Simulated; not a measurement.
# CoHfO3, PBEsol with spin-orbit coupling: a self-consistent calculation at fixed positions

Program: an electronic-structure code (development build), plane waves with its own PAW datasets. The cell is a crystal's, with a point defect. It was generated, and needn't be a real material.

## Input

Lengths are in Å, energies in eV and positions fractional. Keys for the starting density, mixing and convergence are left out.

```yaml
crystal:
  lattice:
    - [3.508074, 0.057752, -0.144014]
    - [0.057752, 3.615012, -0.035337]
    - [-0.144014, -0.035337, 3.46039]
  atoms:
    - { symbol: Co, position: [0.471132, 0.49879, 0.508633], spin: 3, spin_axis: [-0.04158, -0.0102, 0.99908] }
    - { symbol: Hf, position: [0.035678, 0.98211, 0.998012] }
    - { symbol: O, position: [0.516622, 0.503597, 0.991918] }
    - { symbol: O, position: [0.993881, 0.506562, 0.51] }
    - { symbol: O, position: [0.512914, 0.021177, 0.52863] }
kpoints:
  mp_grid: { grid: [5, 5, 5], shift: [0.5, 0.5, 0.0] }
magnetization:
  noncollinear: true
  spin_orbit: true
scf:
  occupations: { method: fermi_dirac }
hamiltonian:
  pseudopotentials: { kind: paw_fr }
  xc: pbesol
basis:
  ecutwfc: 420
```

## Result

- Free energy: -22391.3301 eV per cell, -4478.2660 eV per atom (its zero depends on the PAW datasets)
- Energy extrapolated to zero smearing: -22391.3030 eV per cell
- Valence electrons: 61
- k-points at the start of the run: 125
- Spin: spinor wavefunctions, with every site's spin moment under 0.01 μB

Electrons near each atom are the smooth valence density's integral over a sphere (radii in Å: Co 1.39, Hf 1.40, O 0.95). The spheres may overlap, only waves up to 11 Å⁻¹ are summed, and the values aren't ionic charges.

| Atom | Electrons |
|---|---|
| Co 1 | 20.20 |
| Hf 2 | 23.78 |
| O 3 | 5.89 |
| O 4 | 5.87 |
| O 5 | 5.83 |

Long-wave Fourier components of the smooth valence density, as its integral over the cell times exp(-iG·r), in electrons:

| h k l | d, Å | Re | Im |
|---|---|---|---|
| 0 1 0 | 3.613 | 0.55 | 1.75 |
| 1 0 0 | 3.498 | 0.43 | -5.57 |
| 0 0 1 | 3.451 | 0.70 | 2.36 |
| 1 0 -1 | 2.564 | 22.3 | -0.34 |
| 1 1 0 | 2.553 | 22.7 | 0.80 |
| 0 1 -1 | 2.518 | 22.6 | 2.40 |
| 1 -1 0 | 2.475 | 21.4 | -3.84 |
| 0 1 1 | 2.474 | 22.4 | 2.05 |
| 1 0 1 | 2.362 | 21.0 | -2.27 |
| 1 1 -1 | 2.128 | 12.9 | -4.57 |
| 1 -1 -1 | 2.056 | 11.4 | -5.78 |
| 1 1 1 | 1.985 | 11.2 | -4.06 |
| 1 -1 1 | 1.969 | 10.7 | -5.35 |
| 0 2 0 | 1.807 | 26.8 | 1.50 |

This state isn't known to be the ground state.
